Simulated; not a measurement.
# Ag4Ge4Nd2, PBE: a self-consistent calculation at fixed positions

Program: an electronic-structure code (development build), plane waves with its own PAW datasets. The cell is a known structure type with other elements put in, at an estimated volume. It was generated, and needn't be a real material.

## Input

Lengths are in Å, energies in eV and positions fractional. Keys for the starting density, mixing and convergence are left out.

```yaml
crystal:
  lattice:
    - [2.16568996, 6.49706989, -5.46674212]
    - [4.33137993, 0.0, 0.0]
    - [-2.16568996, 2.16568996, 5.46674212]
  atoms:
    - { symbol: Ag, position: [0.125, 0.25, 0.625], spin: 0.0 }
    - { symbol: Ag, position: [0.625, 0.25, 0.125], spin: 0.0 }
    - { symbol: Ag, position: [0.375, 0.75, 0.875], spin: 0.0 }
    - { symbol: Ag, position: [0.875, 0.75, 0.375], spin: 0.0 }
    - { symbol: Ge, position: [0.3055, 0.389, 0.0835], spin: 0.0 }
    - { symbol: Ge, position: [0.8055, 0.389, 0.5835], spin: 0.0 }
    - { symbol: Ge, position: [0.1945, 0.611, 0.4165], spin: 0.0 }
    - { symbol: Ge, position: [0.6945, 0.611, 0.9165], spin: 0.0 }
    - { symbol: Nd, position: [0.0, 0.0, 0.0], spin: 3.0 }
    - { symbol: Nd, position: [0.5, 0.0, 0.5], spin: -3.0 }
kpoints:
  mp_grid: { grid: [3, 5, 3], shift: [0.0, 0.5, 0.5] }
magnetization:
  spin_polarized: true
scf:
  occupations: { method: fermi_dirac, width: 0.0397 }
hamiltonian:
  pseudopotentials: { kind: paw }
  xc: pbe
basis:
  ecutwfc: 420
```

## Result

- Free energy: -62208.2986 eV per cell, -6220.8299 eV per atom (its zero depends on the PAW datasets)
- Energy extrapolated to zero smearing: -62208.2801 eV per cell
- Valence electrons: 160
- k-points at the start of the run: 23
- Spin: collinear
- Total spin moment of the cell: about 0.0 μB

Electrons near each atom are the smooth valence density's integral over a sphere (radii in Å: Ag 1.40, Ge 1.40, Nd 1.40). The spheres may overlap, only waves up to 11 Å⁻¹ are summed, and the values aren't ionic charges. The spin moments are the program's own, from other spheres that don't overlap.

| Atom | Electrons | Spin moment, μB |
|---|---|---|
| Ag 1 | 18.18 | 0.00 |
| Ag 2 | 18.18 | 0.00 |
| Ag 3 | 18.18 | 0.00 |
| Ag 4 | 18.18 | 0.00 |
| Ge 5 | 13.09 | 0.00 |
| Ge 6 | 13.09 | 0.00 |
| Ge 7 | 13.09 | 0.00 |
| Ge 8 | 13.09 | 0.00 |
| Nd 9 | 11.51 | 3.36 |
| Nd 10 | 11.51 | -3.36 |

Long-wave Fourier components of the smooth valence density, as its integral over the cell times exp(-iG·r), in electrons:

| h k l | d, Å | Re | Im |
|---|---|---|---|
| 1 0 -1 | 5.467 | -36.3 | 0.00 |
| 0 1 0 | 4.027 | -16.6 | 0.00 |
| 1 1 -1 | 4.027 | -16.6 | 0.00 |
| 2 0 0 | 4.027 | -16.6 | 0.00 |
| 1 0 1 | 4.027 | -16.6 | 0.00 |
| 1 -1 1 | 3.063 | 1.20 | 0.00 |
| 2 1 0 | 3.063 | 1.23 | 0.00 |
| 1 -1 -1 | 2.789 | 30.4 | 0.00 |
| 2 1 -2 | 2.789 | 30.4 | 0.00 |
| 3 0 -1 | 2.789 | 30.4 | 0.00 |
| 0 0 2 | 2.789 | 30.4 | 0.00 |
| 2 0 -2 | 2.733 | 24.0 | 0.00 |
| 2 -1 0 | 2.672 | 63.5 | 0.00 |
| 3 1 -1 | 2.672 | 63.5 | 0.00 |

This state isn't known to be the ground state. An open f shell has many self-consistent states, and a run often ends in a higher one.
